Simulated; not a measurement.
# Cs3Cl6Sc, r2SCAN with spin-orbit coupling: a self-consistent calculation at fixed positions

Program: an electronic-structure code (development build), plane waves with its own PAW datasets. The cell is a known structure type with other elements put in, at an estimated volume. It was generated, and needn't be a real material.

## Input

Lengths are in Å, energies in eV and positions fractional. Keys for the starting density, mixing and convergence are left out.

```yaml
crystal:
  lattice:
    - [0.0, 5.357581, 5.357581]
    - [5.357581, 0.0, 5.357581]
    - [5.357581, 5.357581, 0.0]
  atoms:
    - { symbol: Cs, position: [0.25, 0.25, 0.25] }
    - { symbol: Cs, position: [0.75, 0.75, 0.75] }
    - { symbol: Cs, position: [0.5, 0.5, 0.5] }
    - { symbol: Cl, position: [0.2299, 0.7701, 0.7701] }
    - { symbol: Cl, position: [0.7701, 0.2299, 0.7701] }
    - { symbol: Cl, position: [0.7701, 0.2299, 0.2299] }
    - { symbol: Cl, position: [0.2299, 0.7701, 0.2299] }
    - { symbol: Cl, position: [0.7701, 0.7701, 0.2299] }
    - { symbol: Cl, position: [0.2299, 0.2299, 0.7701] }
    - { symbol: Sc, position: [0.0, 0.0, 0.0] }
kpoints:
  mp_grid: { grid: [3, 3, 3], shift: [0.0, 0.0, 0.0] }
magnetization:
  noncollinear: true
  spin_orbit: true
scf:
  occupations: { method: fermi_dirac }
hamiltonian:
  pseudopotentials: { kind: paw_fr }
  xc: r2scan
basis:
  ecutwfc: 500
```

## Result

- Free energy: -25680.7098 eV per cell, -2568.0710 eV per atom (its zero depends on the PAW datasets)
- Energy extrapolated to zero smearing: -25680.7098 eV per cell
- Valence electrons: 80
- k-points at the start of the run: 4
- Spin: spinor wavefunctions, with every site's spin moment under 0.01 μB

Electrons near each atom are the smooth valence density's integral over a sphere (radii in Å: Cs 1.40, Cl 1.28, Sc 1.40). The spheres may overlap, only waves up to 11 Å⁻¹ are summed, and the values aren't ionic charges.

| Atom | Electrons |
|---|---|
| Cs 1 | 6.67 |
| Cs 2 | 6.67 |
| Cs 3 | 6.86 |
| Cl 4 | 6.30 |
| Cl 5 | 6.30 |
| Cl 6 | 6.30 |
| Cl 7 | 6.30 |
| Cl 8 | 6.30 |
| Cl 9 | 6.30 |
| Sc 10 | 9.62 |

Long-wave Fourier components of the smooth valence density, as its integral over the cell times exp(-iG·r), in electrons:

| h k l | d, Å | Re | Im |
|---|---|---|---|
| 0 0 1 | 6.186 | 7.03 | 0.00 |
| 0 1 0 | 6.186 | 7.03 | 0.00 |
| 1 0 0 | 6.186 | 7.03 | 0.00 |
| 1 1 1 | 6.186 | 7.03 | 0.00 |
| 0 1 1 | 5.358 | 14.6 | 0.00 |
| 1 0 1 | 5.358 | 14.6 | 0.00 |
| 1 1 0 | 5.358 | 14.6 | 0.00 |
| 1 2 1 | 3.788 | 11.8 | 0.00 |
| 2 1 1 | 3.788 | 11.8 | 0.00 |
| 0 1 -1 | 3.788 | 11.8 | 0.00 |
| 1 0 -1 | 3.788 | 11.8 | 0.00 |
| 1 1 2 | 3.788 | 11.8 | 0.00 |
| 1 -1 0 | 3.788 | 11.8 | 0.00 |
| 1 1 -1 | 3.231 | 2.15 | 0.00 |

This state isn't known to be the ground state.
